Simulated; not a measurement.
# V2Na2F4O4, PBE: a self-consistent calculation at fixed positions

Program: an electronic-structure code (development build), plane waves with its own PAW datasets. The cell is strained, with displaced atoms. It was generated, and needn't be a real material.

## Input

Lengths are in Å, energies in eV and positions fractional. Keys for the starting density, mixing and convergence are left out.

```yaml
crystal:
  lattice:
    - [6.35661009, -0.02272185, 0.02005924]
    - [-0.01293244, 3.62404723, 0.00361604]
    - [-2.47867075, 0.01566533, 6.69277504]
  atoms:
    - { symbol: V, position: [0.36739589, 0.23708811, 0.29730297] }
    - { symbol: V, position: [0.64416491, 0.75725473, 0.71781203] }
    - { symbol: Na, position: [0.1269868, 0.25943861, 0.69997153] }
    - { symbol: Na, position: [0.86368669, 0.74461855, 0.29135237] }
    - { symbol: F, position: [0.11896498, 0.24175638, 0.38377745] }
    - { symbol: F, position: [0.88283824, 0.75703233, 0.61839782] }
    - { symbol: F, position: [0.64181631, 0.25328011, 0.2613742] }
    - { symbol: F, position: [0.36473084, 0.74608569, 0.7461037] }
    - { symbol: O, position: [0.5982397, 0.23425743, 0.64292008] }
    - { symbol: O, position: [0.39487193, 0.74509785, 0.35186704] }
    - { symbol: O, position: [0.21960282, 0.24031156, 0.06102746] }
    - { symbol: O, position: [0.77452492, 0.75637809, 0.94700873] }
kpoints:
  mp_grid: { grid: [3, 5, 3], shift: [0.0, 0.0, 0.5] }
magnetization:
  spin_polarized: false
scf:
  occupations: { method: fermi_dirac }
  lower_state_search: "off"
hamiltonian:
  pseudopotentials: { kind: paw }
  xc: pbe
basis:
  ecutwfc: 420
```

## Result

- Free energy: -14310.8724 eV per cell, -1192.5727 eV per atom (its zero depends on the PAW datasets)
- Energy extrapolated to zero smearing: -14310.8723 eV per cell
- Valence electrons: 96
- k-points at the start of the run: 23
- Spin: not polarised

Electrons near each atom are the smooth valence density's integral over a sphere (radii in Å: V 1.40, Na 1.40, F 0.96, O 0.95). The spheres may overlap, only waves up to 11 Å⁻¹ are summed, and the values aren't ionic charges.

| Atom | Electrons |
|---|---|
| V 1 | 14.25 |
| V 2 | 14.43 |
| Na 3 | 8.38 |
| Na 4 | 8.39 |
| F 5 | 6.74 |
| F 6 | 6.74 |
| F 7 | 6.74 |
| F 8 | 6.73 |
| O 9 | 5.71 |
| O 10 | 5.72 |
| O 11 | 5.65 |
| O 12 | 5.75 |

Long-wave Fourier components of the smooth valence density, as its integral over the cell times exp(-iG·r), in electrons:

| h k l | d, Å | Re | Im |
|---|---|---|---|
| 0 0 1 | 6.701 | -17.1 | -0.19 |
| 1 0 0 | 5.968 | -9.34 | 0.75 |
| 1 0 -1 | 5.494 | 10.7 | 0.44 |
| 1 0 1 | 3.847 | -7.67 | 1.05 |
| 0 1 0 | 3.624 | 1.66 | 0.05 |
| 1 0 -2 | 3.477 | 6.48 | 0.98 |
| 0 0 2 | 3.350 | -32.5 | 0.89 |
| 0 1 1 | 3.190 | -18.3 | 1.59 |
| 0 1 -1 | 3.185 | 17.7 | 1.68 |
| 2 0 -1 | 3.160 | -25.6 | -0.91 |
| 1 -1 0 | 3.106 | 24.3 | 0.21 |
| 1 1 0 | 3.089 | -25.7 | 0.12 |
| 1 -1 -1 | 3.035 | 16.9 | 0.46 |
| 1 1 -1 | 3.015 | -12.5 | -0.29 |

This state isn't known to be the ground state.
